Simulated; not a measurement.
# S8As8I8, a composed functional: a self-consistent calculation at fixed positions

Program: an electronic-structure code (development build), plane waves with its own PAW datasets. The cell is disordered. It was generated, and needn't be a real material.

## Input

Lengths are in Å, energies in eV and positions fractional. Keys for the starting density, mixing and convergence are left out.

```yaml
crystal:
  lattice:
    - [8.696639, 0.905992, 1.292214]
    - [-0.696225, 8.525412, -1.194525]
    - [0.456939, -1.58684, 9.518557]
  atoms:
    - { symbol: S, position: [0.77207, 0.333684, 0.951505] }
    - { symbol: S, position: [0.693087, 0.912539, 0.274706] }
    - { symbol: S, position: [0.503156, 0.409812, 0.65573] }
    - { symbol: S, position: [0.458191, 0.298537, 0.041724] }
    - { symbol: S, position: [0.816351, 0.442119, 0.696808] }
    - { symbol: S, position: [0.04029, 0.897444, 0.117702] }
    - { symbol: S, position: [0.919327, 0.338376, 0.384104] }
    - { symbol: S, position: [0.671844, 0.867269, 0.723974] }
    - { symbol: As, position: [0.708318, 0.116269, 0.573858] }
    - { symbol: As, position: [0.331645, 0.007598, 0.355751] }
    - { symbol: As, position: [0.382611, 0.727523, 0.64882] }
    - { symbol: As, position: [0.333142, 0.982178, 0.979396] }
    - { symbol: As, position: [0.030065, 0.162433, 0.999577] }
    - { symbol: As, position: [0.825822, 0.676126, 0.986844] }
    - { symbol: As, position: [0.504211, 0.666351, 0.926999] }
    - { symbol: As, position: [0.712759, 0.022085, 0.0151] }
    - { symbol: I, position: [0.22568, 0.390135, 0.497749] }
    - { symbol: I, position: [0.051227, 0.774931, 0.371823] }
    - { symbol: I, position: [0.398046, 0.618527, 0.289388] }
    - { symbol: I, position: [0.136433, 0.516011, 0.025039] }
    - { symbol: I, position: [0.713447, 0.638431, 0.416431] }
    - { symbol: I, position: [0.025459, 0.846208, 0.728078] }
    - { symbol: I, position: [0.330446, 0.11351, 0.704316] }
    - { symbol: I, position: [0.585855, 0.270954, 0.320666] }
kpoints:
  mp_grid: { grid: [2, 3, 2], shift: [0.0, 0.0, 0.0] }
magnetization:
  spin_polarized: false
scf:
  occupations: { method: fermi_dirac, width: 0.0344 }
  lower_state_search: "off"
hamiltonian:
  pseudopotentials: { kind: paw }
  xc: { exchange: b88, correlation: none }
basis:
  ecutwfc: 420
```

## Result

- Free energy: -105326.9442 eV per cell, -4388.6227 eV per atom (its zero depends on the PAW datasets)
- Energy extrapolated to zero smearing: -105326.8969 eV per cell
- Valence electrons: 304
- k-points at the start of the run: 8
- Spin: not polarised

Electrons near each atom are the smooth valence density's integral over a sphere (radii in Å: S 1.32, As 1.40, I 1.40). The spheres may overlap, only waves up to 11 Å⁻¹ are summed, and the values aren't ionic charges.

| Atom | Electrons |
|---|---|
| S 1 | 4.93 |
| S 2 | 4.99 |
| S 3 | 4.97 |
| S 4 | 4.94 |
| S 5 | 4.89 |
| S 6 | 4.99 |
| S 7 | 4.90 |
| S 8 | 5.01 |
| As 9 | 13.40 |
| As 10 | 13.44 |
| As 11 | 13.48 |
| As 12 | 13.53 |
| As 13 | 13.49 |
| As 14 | 13.50 |
| As 15 | 13.49 |
| As 16 | 13.54 |
| I 17 | 14.98 |
| I 18 | 14.97 |
| I 19 | 15.00 |
| I 20 | 15.00 |
| I 21 | 14.95 |
| I 22 | 14.98 |
| I 23 | 14.96 |
| I 24 | 14.97 |

Long-wave Fourier components of the smooth valence density, as its integral over the cell times exp(-iG·r), in electrons:

| h k l | d, Å | Re | Im |
|---|---|---|---|
| 0 0 1 | 9.054 | 0.96 | -3.75 |
| 1 0 0 | 8.690 | -21.3 | -11.0 |
| 0 1 0 | 8.219 | 11.9 | 23.7 |
| 0 1 -1 | 7.304 | 13.6 | -12.0 |
| 1 0 1 | 6.934 | 22.6 | 9.96 |
| 1 1 0 | 6.151 | 2.63 | 8.48 |
| 1 -1 1 | 5.877 | 0.79 | 22.1 |
| 1 -1 0 | 5.806 | 0.24 | -10.4 |
| 1 0 -1 | 5.765 | 14.4 | 4.21 |
| 1 1 -1 | 5.344 | -22.5 | -8.77 |
| 0 1 1 | 5.326 | 9.42 | 20.3 |
| 1 1 1 | 4.866 | 3.53 | -20.1 |
| 0 1 -2 | 4.608 | 5.23 | -3.03 |
| 0 0 2 | 4.527 | 39.1 | 23.4 |

This state isn't known to be the ground state.
